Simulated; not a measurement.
# Mn2CuGeS4, a composed functional: a self-consistent calculation at fixed positions

Program: an electronic-structure code (development build), plane waves with its own PAW datasets. The cell is a known structure type with other elements put in, at an estimated volume. It was generated, and needn't be a real material.

## Input

Lengths are in Å, energies in eV and positions fractional. Keys for the starting density, mixing and convergence are left out.

```yaml
crystal:
  lattice:
    - [0.0, 5.28659703, 0.0]
    - [5.28659703, 0.0, 0.0]
    - [2.64329901, 2.64329901, -5.21710183]
  atoms:
    - { symbol: Mn, position: [0.75, 0.25, 0.5] }
    - { symbol: Mn, position: [0.25, 0.75, 0.5] }
    - { symbol: Cu, position: [0.0, 0.0, 0.0] }
    - { symbol: Ge, position: [0.5, 0.5, 0.0] }
    - { symbol: S, position: [0.1345, 0.1345, 0.249] }
    - { symbol: S, position: [0.8655, 0.3835, 0.751] }
    - { symbol: S, position: [0.6165, 0.6165, 0.249] }
    - { symbol: S, position: [0.3835, 0.8655, 0.751] }
kpoints:
  mp_grid: { grid: [4, 4, 4], shift: [0.0, 0.0, 0.0] }
magnetization:
  spin_polarized: false
scf:
  occupations: { method: cold, width: 0.0222 }
  lower_state_search: "off"
hamiltonian:
  pseudopotentials: { kind: paw }
  xc: { exchange: { rpbe: 0.66, pbe: 0.34 }, correlation: lyp }
basis:
  ecutwfc: 420
```

## Result

- Free energy: -22355.1262 eV per cell, -2794.3908 eV per atom (its zero depends on the PAW datasets)
- Energy extrapolated to zero smearing: -22355.1264 eV per cell
- Valence electrons: 87
- k-points at the start of the run: 13
- Spin: not polarised

Electrons near each atom are the smooth valence density's integral over a sphere (radii in Å: Mn 1.40, Cu 1.40, Ge 1.40, S 1.32). The spheres may overlap, only waves up to 11 Å⁻¹ are summed, and the values aren't ionic charges.

| Atom | Electrons |
|---|---|
| Mn 1 | 14.78 |
| Mn 2 | 14.78 |
| Cu 3 | 18.66 |
| Ge 4 | 13.45 |
| S 5 | 5.59 |
| S 6 | 5.59 |
| S 7 | 5.59 |
| S 8 | 5.59 |

Long-wave Fourier components of the smooth valence density, as its integral over the cell times exp(-iG·r), in electrons:

| h k l | d, Å | Re | Im |
|---|---|---|---|
| 0 0 1 | 5.217 | 3.11 | 0.00 |
| 0 1 0 | 4.716 | 4.53 | 0.00 |
| 0 1 1 | 4.716 | 4.53 | 0.00 |
| 1 0 0 | 4.716 | 4.53 | 0.00 |
| 1 0 1 | 4.716 | 4.53 | 0.00 |
| 1 -1 0 | 3.738 | 3.16 | 0.00 |
| 1 1 1 | 3.738 | 3.16 | 0.00 |
| 1 1 0 | 3.039 | 45.3 | -10.8 |
| 1 1 2 | 3.039 | 45.3 | 10.8 |
| 1 -1 1 | 3.039 | 45.3 | -10.8 |
| 1 -1 -1 | 3.039 | 45.3 | 10.8 |
| 0 1 2 | 2.906 | 5.38 | 0.00 |
| 1 0 2 | 2.906 | 5.38 | 0.00 |
| 0 1 -1 | 2.906 | 5.38 | 0.00 |

This state isn't known to be the ground state.
